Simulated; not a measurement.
# Ba2Zn2F8, r2SCAN: a self-consistent calculation at fixed positions

Program: an electronic-structure code (development build), plane waves with its own PAW datasets. The cell matches entry 2104459 of the Crystallography Open Database, at 1.047 times its volume per atom.

## Input

Lengths are in Å, energies in eV and positions fractional. Keys for the starting density, mixing and convergence are left out.

```yaml
crystal:
  lattice:
    - [2.12770193, 7.3720301, 0.0]
    - [2.12770193, -7.3720301, 0.0]
    - [0.0, 0.0, -5.92683309]
  atoms:
    - { symbol: Ba, position: [0.85234, 0.14766, 0.53918] }
    - { symbol: Ba, position: [0.14766, 0.85234, 0.03918] }
    - { symbol: Zn, position: [0.41312, 0.58688, 0.0] }
    - { symbol: Zn, position: [0.58688, 0.41312, 0.5] }
    - { symbol: F, position: [0.3028, 0.6972, 0.7986] }
    - { symbol: F, position: [0.6972, 0.3028, 0.2986] }
    - { symbol: F, position: [0.3341, 0.6659, 0.2708] }
    - { symbol: F, position: [0.6659, 0.3341, 0.7708] }
    - { symbol: F, position: [0.4709, 0.5291, 0.6733] }
    - { symbol: F, position: [0.5291, 0.4709, 0.1733] }
    - { symbol: F, position: [0.9233, 0.0767, 0.9875] }
    - { symbol: F, position: [0.0767, 0.9233, 0.4875] }
kpoints:
  mp_grid: { grid: [5, 5, 3], shift: [0.0, 0.0, 0.5] }
magnetization:
  spin_polarized: false
scf:
  occupations: { method: fermi_dirac }
  lower_state_search: "off"
hamiltonian:
  pseudopotentials: { kind: paw }
  xc: r2scan
basis:
  ecutwfc: 500
```

## Result

- Free energy: -25075.9277 eV per cell, -2089.6606 eV per atom (its zero depends on the PAW datasets)
- Energy extrapolated to zero smearing: -25075.9277 eV per cell
- Valence electrons: 100
- k-points at the start of the run: 18
- Spin: not polarised

Electrons near each atom are the smooth valence density's integral over a sphere (radii in Å: Ba 1.40, Zn 1.40, F 0.96). The spheres may overlap, only waves up to 11 Å⁻¹ are summed, and the values aren't ionic charges.

| Atom | Electrons |
|---|---|
| Ba 1 | 7.30 |
| Ba 2 | 7.30 |
| Zn 3 | 11.45 |
| Zn 4 | 11.45 |
| F 5 | 6.75 |
| F 6 | 6.75 |
| F 7 | 6.74 |
| F 8 | 6.74 |
| F 9 | 6.75 |
| F 10 | 6.75 |
| F 11 | 6.72 |
| F 12 | 6.72 |

Long-wave Fourier components of the smooth valence density, as its integral over the cell times exp(-iG·r), in electrons:

| h k l | d, Å | Re | Im |
|---|---|---|---|
| 1 -1 0 | 7.372 | 8.68 | 0.00 |
| 1 -1 1 | 4.619 | -4.16 | 15.8 |
| 1 -1 -1 | 4.619 | 4.16 | 15.8 |
| 0 1 0 | 4.088 | -21.5 | 0.00 |
| 1 0 0 | 4.088 | -21.5 | 0.00 |
| 2 -2 0 | 3.686 | -17.1 | 0.00 |
| 0 1 1 | 3.365 | -0.37 | 11.2 |
| 0 1 -1 | 3.365 | 0.37 | 11.2 |
| 1 0 1 | 3.365 | 0.37 | -11.2 |
| 1 0 -1 | 3.365 | -0.37 | -11.2 |
| 1 -2 0 | 3.217 | 6.70 | 0.00 |
| 2 -1 0 | 3.217 | 6.70 | 0.00 |
| 2 -2 1 | 3.130 | -5.73 | 22.9 |
| 2 -2 -1 | 3.130 | 5.73 | 22.9 |

This state isn't known to be the ground state.
